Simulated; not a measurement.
# SnF2N2H4, PBE: a self-consistent calculation at fixed positions

Program: an electronic-structure code (development build), plane waves with its own PAW datasets. The cell is disordered. It was generated, and needn't be a real material.

## Input

Lengths are in Å, energies in eV and positions fractional. Keys for the starting density, mixing and convergence are left out.

```yaml
crystal:
  lattice:
    - [4.148209, 0.482244, 0.460407]
    - [1.076374, 4.620926, -0.13885]
    - [0.52163, -0.233786, 4.650753]
  atoms:
    - { symbol: Sn, position: [0.371142, 0.779877, 0.81269] }
    - { symbol: F, position: [0.781441, 0.014998, 0.471752] }
    - { symbol: F, position: [0.033015, 0.527155, 0.549845] }
    - { symbol: "N", position: [0.895653, 0.35887, 0.996751] }
    - { symbol: "N", position: [0.323675, 0.100577, 0.330734] }
    - { symbol: H, position: [0.34678, 0.283581, 0.762021] }
    - { symbol: H, position: [0.74726, 0.062671, 0.854641] }
    - { symbol: H, position: [0.206914, 0.469031, 0.168896] }
    - { symbol: H, position: [0.758383, 0.382712, 0.408146] }
kpoints:
  mp_grid: { grid: [5, 4, 4], shift: [0.0, 0.0, 0.0] }
magnetization:
  spin_polarized: false
scf:
  occupations: { method: fermi_dirac }
  lower_state_search: "off"
hamiltonian:
  pseudopotentials: { kind: paw }
  xc: pbe
basis:
  ecutwfc: 420
```

## Result

- Free energy: -8456.0117 eV per cell, -939.5569 eV per atom (its zero depends on the PAW datasets)
- Energy extrapolated to zero smearing: -8455.9492 eV per cell
- Valence electrons: 42
- k-points at the start of the run: 42
- Spin: not polarised

Electrons near each atom are the smooth valence density's integral over a sphere (radii in Å: Sn 1.40, F 0.96, N 1.02, H 0.66). The spheres may overlap, only waves up to 11 Å⁻¹ are summed, and the values aren't ionic charges.

| Atom | Electrons |
|---|---|
| Sn 1 | 11.90 |
| F 2 | 6.56 |
| F 3 | 6.61 |
| N 4 | 4.29 |
| N 5 | 4.19 |
| H 6 | 0.44 |
| H 7 | 0.46 |
| H 8 | 0.42 |
| H 9 | 0.40 |

Long-wave Fourier components of the smooth valence density, as its integral over the cell times exp(-iG·r), in electrons:

| h k l | d, Å | Re | Im |
|---|---|---|---|
| 0 0 1 | 4.537 | -5.62 | 7.27 |
| 0 1 0 | 4.437 | 1.99 | 3.43 |
| 1 0 0 | 3.842 | 1.60 | -3.24 |
| 1 1 0 | 3.598 | -1.85 | -3.98 |
| 0 1 -1 | 3.408 | 6.87 | 3.91 |
| 1 0 1 | 3.366 | -0.91 | -6.67 |
| 1 1 1 | 3.001 | 10.6 | -6.32 |
| 0 1 1 | 2.979 | -11.4 | -1.54 |
| 1 1 -1 | 2.667 | 1.38 | -14.5 |
| 1 0 -1 | 2.632 | -8.38 | -0.74 |
| 1 -1 0 | 2.501 | -12.3 | 6.99 |
| 1 -1 1 | 2.446 | -5.54 | -7.61 |
| 1 2 0 | 2.304 | 7.63 | 6.63 |
| 0 0 2 | 2.269 | 4.10 | 5.77 |

This state isn't known to be the ground state.
